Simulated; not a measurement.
# La4Co2O8, r2SCAN: a self-consistent calculation at fixed positions

Program: an electronic-structure code (development build), plane waves with its own PAW datasets. The cell is disordered. It was generated, and needn't be a real material.

## Input

Lengths are in Å, energies in eV and positions fractional. Keys for the starting density, mixing and convergence are left out.

```yaml
crystal:
  lattice:
    - [5.95913, -0.131069, -0.423478]
    - [0.681745, 4.330618, -0.571364]
    - [0.585069, 1.184206, 7.342571]
  atoms:
    - { symbol: La, position: [0.557016, 0.275743, 0.479803] }
    - { symbol: La, position: [0.351029, 0.044035, 0.888352] }
    - { symbol: La, position: [0.05255, 0.026435, 0.298779] }
    - { symbol: La, position: [0.006378, 0.533755, 0.637041] }
    - { symbol: Co, position: [0.818025, 0.051808, 0.82387] }
    - { symbol: Co, position: [0.662418, 0.378714, 0.045704] }
    - { symbol: O, position: [0.533048, 0.771197, 0.15583] }
    - { symbol: O, position: [0.920808, 0.610711, 0.07317] }
    - { symbol: O, position: [0.447749, 0.804798, 0.362625] }
    - { symbol: O, position: [0.661352, 0.634732, 0.820556] }
    - { symbol: O, position: [0.188102, 0.649749, 0.073194] }
    - { symbol: O, position: [0.36721, 0.743315, 0.615968] }
    - { symbol: O, position: [0.249167, 0.480417, 0.268663] }
    - { symbol: O, position: [0.744533, 0.927943, 0.073804] }
kpoints:
  mp_grid: { grid: [3, 4, 3], shift: [0.0, 0.0, 0.0] }
magnetization:
  spin_polarized: false
scf:
  occupations: { method: fermi_dirac }
  lower_state_search: "off"
hamiltonian:
  pseudopotentials: { kind: paw }
  xc: r2scan
basis:
  ecutwfc: 500
```

## Result

- Free energy: -39856.8723 eV per cell, -2846.9195 eV per atom (its zero depends on the PAW datasets)
- Energy extrapolated to zero smearing: -39856.7062 eV per cell
- Valence electrons: 126
- k-points at the start of the run: 19
- Spin: not polarised

Electrons near each atom are the smooth valence density's integral over a sphere (radii in Å: La 1.40, Co 1.39, O 0.95). The spheres may overlap, only waves up to 11 Å⁻¹ are summed, and the values aren't ionic charges.

| Atom | Electrons |
|---|---|
| La 1 | 8.33 |
| La 2 | 8.33 |
| La 3 | 8.31 |
| La 4 | 8.40 |
| Co 5 | 16.83 |
| Co 6 | 17.13 |
| O 7 | 5.63 |
| O 8 | 5.60 |
| O 9 | 5.63 |
| O 10 | 5.64 |
| O 11 | 5.60 |
| O 12 | 5.62 |
| O 13 | 5.64 |
| O 14 | 5.70 |

Long-wave Fourier components of the smooth valence density, as the integral over the cell of the density times exp(-iG·r), in electrons:

| h k l | d, Å | Re | Im |
|---|---|---|---|
| 0 0 1 | 7.454 | 24.1 | -0.45 |
| 1 0 0 | 5.915 | -8.90 | 18.3 |
| 1 0 -1 | 4.635 | 12.3 | 17.0 |
| 1 0 1 | 4.632 | -12.7 | 27.5 |
| 0 1 0 | 4.373 | -0.23 | 5.62 |
| 0 1 1 | 3.840 | 3.78 | 8.43 |
| 1 1 0 | 3.781 | 16.7 | 3.46 |
| 0 0 2 | 3.727 | 2.88 | -3.10 |
| 0 1 -1 | 3.708 | -4.39 | -11.6 |
| 1 1 1 | 3.420 | 2.31 | 2.25 |
| 1 1 -1 | 3.327 | 7.58 | 3.44 |
| 1 -1 0 | 3.300 | -9.16 | 6.27 |
| 1 0 -2 | 3.155 | -9.92 | 8.03 |
| 1 0 2 | 3.152 | -11.3 | 6.02 |

This state isn't known to be the ground state. Spin polarisation was switched off, and a magnetic state may lie much lower.
